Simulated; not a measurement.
# IrLa2In8, r2SCAN: a self-consistent calculation at fixed positions

Program: an electronic-structure code (development build), plane waves with its own PAW datasets. The cell is disordered. It was generated, and needn't be a real material.

## Input

Lengths are in Å, energies in eV and positions fractional. Keys for the starting density, mixing and convergence are left out.

```yaml
crystal:
  lattice:
    - [7.338496, 0.108269, 0.15284]
    - [-0.47307, 5.996307, -0.323916]
    - [0.852384, -0.715854, 6.461165]
  atoms:
    - { symbol: Ir, position: [0.305049, 0.045649, 0.017202] }
    - { symbol: La, position: [0.616859, 0.865631, 0.309026] }
    - { symbol: La, position: [0.259988, 0.269048, 0.493962] }
    - { symbol: In, position: [0.504852, 0.655212, 0.862649] }
    - { symbol: In, position: [0.936686, 0.647569, 0.902717] }
    - { symbol: In, position: [0.148233, 0.620206, 0.22097] }
    - { symbol: In, position: [0.647372, 0.340028, 0.156397] }
    - { symbol: In, position: [0.909376, 0.954981, 0.632033] }
    - { symbol: In, position: [0.254717, 0.792758, 0.63317] }
    - { symbol: In, position: [0.592501, 0.204071, 0.741064] }
    - { symbol: In, position: [0.831341, 0.488038, 0.505802] }
kpoints:
  mp_grid: { grid: [3, 3, 3], shift: [0.5, 0.0, 0.0] }
magnetization:
  spin_polarized: false
scf:
  occupations: { method: cold, width: 0.1875 }
  lower_state_search: "off"
hamiltonian:
  pseudopotentials: { kind: paw }
  xc: r2scan
basis:
  ecutwfc: 500
```

## Result

- Free energy: -69371.9861 eV per cell, -6306.5442 eV per atom (its zero depends on the PAW datasets)
- Energy extrapolated to zero smearing: -69371.9869 eV per cell
- Valence electrons: 143
- k-points at the start of the run: 14
- Spin: not polarised

Electrons near each atom are the smooth valence density's integral over a sphere (radii in Å: Ir 1.40, La 1.40, In 1.40). The spheres may overlap, only waves up to 11 Å⁻¹ are summed, and the values aren't ionic charges.

| Atom | Electrons |
|---|---|
| Ir 1 | 15.77 |
| La 2 | 8.27 |
| La 3 | 8.26 |
| In 4 | 11.56 |
| In 5 | 11.56 |
| In 6 | 11.47 |
| In 7 | 11.57 |
| In 8 | 11.65 |
| In 9 | 11.74 |
| In 10 | 11.69 |
| In 11 | 11.62 |

Long-wave Fourier components of the smooth valence density, as its integral over the cell times exp(-iG·r), in electrons:

| h k l | d, Å | Re | Im |
|---|---|---|---|
| 1 0 0 | 7.253 | -8.01 | -1.54 |
| 0 0 1 | 6.395 | 1.25 | 13.1 |
| 0 1 0 | 5.929 | -2.48 | 12.3 |
| 1 0 1 | 5.170 | -17.5 | -7.14 |
| 0 1 -1 | 4.755 | 7.49 | -7.43 |
| 1 -1 0 | 4.684 | -17.4 | -30.1 |
| 1 1 0 | 4.502 | 1.40 | 2.01 |
| 1 0 -1 | 4.495 | -9.81 | -6.87 |
| 1 -1 1 | 4.252 | 1.13 | -7.56 |
| 0 1 1 | 4.030 | -5.86 | 11.6 |
| 1 1 -1 | 3.749 | -3.44 | -14.9 |
| 2 0 0 | 3.627 | -9.90 | -0.19 |
| 1 1 1 | 3.618 | -4.44 | 4.94 |
| 1 -1 -1 | 3.435 | -5.22 | -18.8 |

This state isn't known to be the ground state.
